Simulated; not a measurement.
# Zr4P4, PBE: a self-consistent calculation at fixed positions

Program: an electronic-structure code (development build), plane waves with its own PAW datasets. The cell is a known structure type with other elements put in, at an estimated volume. It was generated, and needn't be a real material.

## Input

Lengths are in Å, energies in eV and positions fractional. Keys for the starting density, mixing and convergence are left out.

```yaml
crystal:
  lattice:
    - [3.61857, 0.0, 0.0]
    - [-1.809285, 3.133777, 0.0]
    - [0.0, 0.0, 12.103104]
  atoms:
    - { symbol: Zr, position: [0.33333, 0.66667, 0.125] }
    - { symbol: Zr, position: [0.66666, 0.33333, 0.625] }
    - { symbol: Zr, position: [0.33333, 0.66667, 0.375] }
    - { symbol: Zr, position: [0.66667, 0.33334, 0.875] }
    - { symbol: P, position: [0.0, 0.0, 0.0] }
    - { symbol: P, position: [0.0, 0.0, 0.5] }
    - { symbol: P, position: [0.66667, 0.33333, 0.25] }
    - { symbol: P, position: [0.33334, 0.66667, 0.75] }
kpoints:
  mp_grid: { grid: [6, 6, 2], shift: [0.0, 0.0, 0.5] }
magnetization:
  spin_polarized: false
scf:
  occupations: { method: fermi_dirac }
  lower_state_search: "off"
hamiltonian:
  pseudopotentials: { kind: paw }
  xc: pbe
basis:
  ecutwfc: 420
```

## Result

- Free energy: -19768.5417 eV per cell, -2471.0677 eV per atom (its zero depends on the PAW datasets)
- Energy extrapolated to zero smearing: -19768.5087 eV per cell
- Valence electrons: 68
- k-points at the start of the run: 7
- Spin: not polarised

Electrons near each atom are the smooth valence density's integral over a sphere (radii in Å: Zr 1.40, P 1.39). The spheres may overlap, only waves up to 11 Å⁻¹ are summed, and the values aren't ionic charges.

| Atom | Electrons |
|---|---|
| Zr 1 | 10.30 |
| Zr 2 | 10.30 |
| Zr 3 | 10.30 |
| Zr 4 | 10.30 |
| P 5 | 5.00 |
| P 6 | 5.00 |
| P 7 | 5.01 |
| P 8 | 5.01 |

Long-wave Fourier components of the smooth valence density, as its integral over the cell times exp(-iG·r), in electrons:

| h k l | d, Å | Re | Im |
|---|---|---|---|
| 0 0 2 | 6.052 | -0.04 | 0.00 |
| 0 1 0 | 3.134 | -10.5 | 0.00 |
| 1 0 0 | 3.134 | -10.5 | 0.00 |
| 1 -1 0 | 3.134 | -10.5 | 0.00 |
| 0 1 1 | 3.034 | 11.5 | 0.00 |
| 0 1 -1 | 3.034 | -11.5 | 0.00 |
| 1 0 1 | 3.034 | -11.5 | 0.00 |
| 1 0 -1 | 3.034 | 11.5 | 0.00 |
| 1 -1 1 | 3.034 | 11.5 | 0.00 |
| 1 -1 -1 | 3.034 | -11.5 | 0.00 |
| 0 0 4 | 3.026 | -16.3 | 0.00 |
| 0 1 2 | 2.783 | 4.60 | 0.00 |
| 0 1 -2 | 2.783 | 4.60 | 0.00 |
| 1 0 2 | 2.783 | 4.60 | 0.00 |

This state isn't known to be the ground state.
